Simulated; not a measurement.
# Bi2N4Th4, a composed functional: a self-consistent calculation at fixed positions

Program: an electronic-structure code (development build), plane waves with its own PAW datasets. The cell is strained, with displaced atoms. It was generated, and needn't be a real material.

## Input

Lengths are in Å, energies in eV and positions fractional. Keys for the starting density, mixing and convergence are left out.

```yaml
crystal:
  lattice:
    - [0.114915, 8.006124, -0.115804]
    - [4.109662, 0.057457, 0.00209]
    - [2.080067, 2.127024, -7.085708]
  atoms:
    - { symbol: Bi, position: [0.005721, 0.023083, 0.970725] }
    - { symbol: Bi, position: [0.499964, 0.001091, 0.993237] }
    - { symbol: "N", position: [0.11896, 0.753345, 0.485057] }
    - { symbol: "N", position: [0.621406, 0.751521, 0.505433] }
    - { symbol: "N", position: [0.378542, 0.263853, 0.501339] }
    - { symbol: "N", position: [0.883067, 0.246507, 0.495903] }
    - { symbol: Th, position: [0.18698, 0.367538, 0.293247] }
    - { symbol: Th, position: [0.686332, 0.366114, 0.30598] }
    - { symbol: Th, position: [0.328223, 0.661134, 0.659657] }
    - { symbol: Th, position: [0.821, 0.625361, 0.707339] }
kpoints:
  mp_grid: { grid: [3, 5, 3], shift: [0.5, 0.5, 0.0] }
magnetization:
  spin_polarized: false
scf:
  occupations: { method: fermi_dirac, width: 0.0133 }
  lower_state_search: "off"
hamiltonian:
  pseudopotentials: { kind: paw }
  xc: { exchange: rpbe, correlation: pbe }
basis:
  ecutwfc: 420
```

## Result

- Free energy: -79385.8670 eV per cell, -7938.5867 eV per atom (its zero depends on the PAW datasets)
- Energy extrapolated to zero smearing: -79385.8641 eV per cell
- Valence electrons: 98
- k-points at the start of the run: 23
- Spin: not polarised

Electrons near each atom are the smooth valence density's integral over a sphere (radii in Å: Bi 1.40, N 1.02, Th 1.40). The spheres may overlap, only waves up to 11 Å⁻¹ are summed, and the values aren't ionic charges.

| Atom | Electrons |
|---|---|
| Bi 1 | 12.94 |
| Bi 2 | 12.94 |
| N 3 | 4.84 |
| N 4 | 4.86 |
| N 5 | 4.92 |
| N 6 | 4.79 |
| Th 7 | 8.56 |
| Th 8 | 8.56 |
| Th 9 | 8.74 |
| Th 10 | 8.53 |

Long-wave Fourier components of the smooth valence density, as the integral over the cell of the density times exp(-iG·r), in electrons:

| h k l | d, Å | Re | Im |
|---|---|---|---|
| 1 0 0 | 7.642 | -0.30 | -0.37 |
| 0 0 1 | 7.056 | -6.61 | 1.73 |
| 1 0 1 | 6.182 | -0.37 | 2.38 |
| 1 0 -1 | 4.552 | 2.16 | -0.27 |
| 0 1 0 | 3.946 | 4.70 | -1.06 |
| 0 1 1 | 3.943 | 9.19 | 0.46 |
| 2 0 1 | 3.878 | 7.70 | 1.74 |
| 2 0 0 | 3.821 | 6.25 | 0.36 |
| 1 1 1 | 3.672 | -0.37 | -0.84 |
| 1 0 2 | 3.642 | -3.53 | 2.46 |
| 1 -1 0 | 3.591 | -0.48 | 0.93 |
| 0 0 2 | 3.528 | 18.9 | 3.41 |
| 1 1 0 | 3.428 | 0.45 | -2.55 |
| 1 -1 -1 | 3.357 | -0.09 | -1.26 |

This state isn't known to be the ground state.
